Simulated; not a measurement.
# Co4Sn3GeDy4, r2SCAN: a self-consistent calculation at fixed positions

Program: an electronic-structure code (development build), plane waves with its own PAW datasets. The cell is a crystal's, with a point defect. It was generated, and needn't be a real material.

## Input

Lengths are in Å, energies in eV and positions fractional. Keys for the starting density, mixing and convergence are left out.

```yaml
crystal:
  lattice:
    - [7.027034, 0.050671, 0.006454]
    - [0.03219, 4.589398, -0.072126]
    - [0.006741, -0.118582, 7.51587]
  atoms:
    - { symbol: Co, position: [0.135871, 0.259541, 0.544086] }
    - { symbol: Co, position: [0.33509, 0.715732, 0.038818] }
    - { symbol: Co, position: [0.658195, 0.217028, 0.940136] }
    - { symbol: Co, position: [0.852174, 0.760968, 0.421714] }
    - { symbol: Sn, position: [0.841528, 0.320653, 0.557266] }
    - { symbol: Ge, position: [0.664137, 0.776284, 0.038812] }
    - { symbol: Sn, position: [0.320796, 0.248462, 0.935536] }
    - { symbol: Sn, position: [0.150289, 0.770507, 0.403413] }
    - { symbol: Dy, position: [0.056369, 0.220994, 0.177633] }
    - { symbol: Dy, position: [0.513187, 0.712943, 0.719065] }
    - { symbol: Dy, position: [0.513199, 0.269551, 0.303093] }
    - { symbol: Dy, position: [0.98672, 0.767709, 0.810683] }
kpoints:
  mp_grid: { grid: [3, 4, 3], shift: [0.5, 0.0, 0.0] }
magnetization:
  spin_polarized: false
scf:
  occupations: { method: fermi_dirac }
  lower_state_search: standard
hamiltonian:
  pseudopotentials: { kind: paw }
  xc: r2scan
basis:
  ecutwfc: 500
```

## Result

- Free energy: -85396.6227 eV per cell, -7116.3852 eV per atom (its zero depends on the PAW datasets)
- Energy extrapolated to zero smearing: -85395.9666 eV per cell
- Valence electrons: 204
- k-points at the start of the run: 19
- Spin: not polarised

Electrons near each atom are the smooth valence density's integral over a sphere (radii in Å: Co 1.39, Sn 1.40, Ge 1.40, Dy 1.40). The spheres may overlap, only waves up to 11 Å⁻¹ are summed, and the values aren't ionic charges.

| Atom | Electrons |
|---|---|
| Co 1 | 17.12 |
| Co 2 | 16.99 |
| Co 3 | 16.88 |
| Co 4 | 17.12 |
| Sn 5 | 12.91 |
| Ge 6 | 13.34 |
| Sn 7 | 12.80 |
| Sn 8 | 12.84 |
| Dy 9 | 18.03 |
| Dy 10 | 17.95 |
| Dy 11 | 17.82 |
| Dy 12 | 17.87 |

Long-wave Fourier components of the smooth valence density, as its integral over the cell times exp(-iG·r), in electrons:

| h k l | d, Å | Re | Im |
|---|---|---|---|
| 0 0 1 | 7.513 | 8.31 | -0.90 |
| 1 0 0 | 7.027 | 4.29 | -1.19 |
| 1 0 1 | 5.137 | -40.9 | -8.10 |
| 1 0 -1 | 5.126 | -25.7 | 0.06 |
| 0 1 0 | 4.587 | -2.19 | 1.52 |
| 0 1 -1 | 3.971 | 28.2 | 8.70 |
| 1 1 0 | 3.866 | -0.82 | 2.63 |
| 0 1 1 | 3.861 | -12.7 | 0.55 |
| 1 -1 0 | 3.816 | 14.3 | 1.65 |
| 0 0 2 | 3.756 | 25.0 | 14.0 |
| 2 0 0 | 3.513 | 16.5 | -14.9 |
| 1 1 -1 | 3.474 | 4.50 | 5.56 |
| 1 -1 1 | 3.441 | -13.9 | 7.61 |
| 1 1 1 | 3.403 | 16.2 | 6.21 |

This state isn't known to be the ground state.
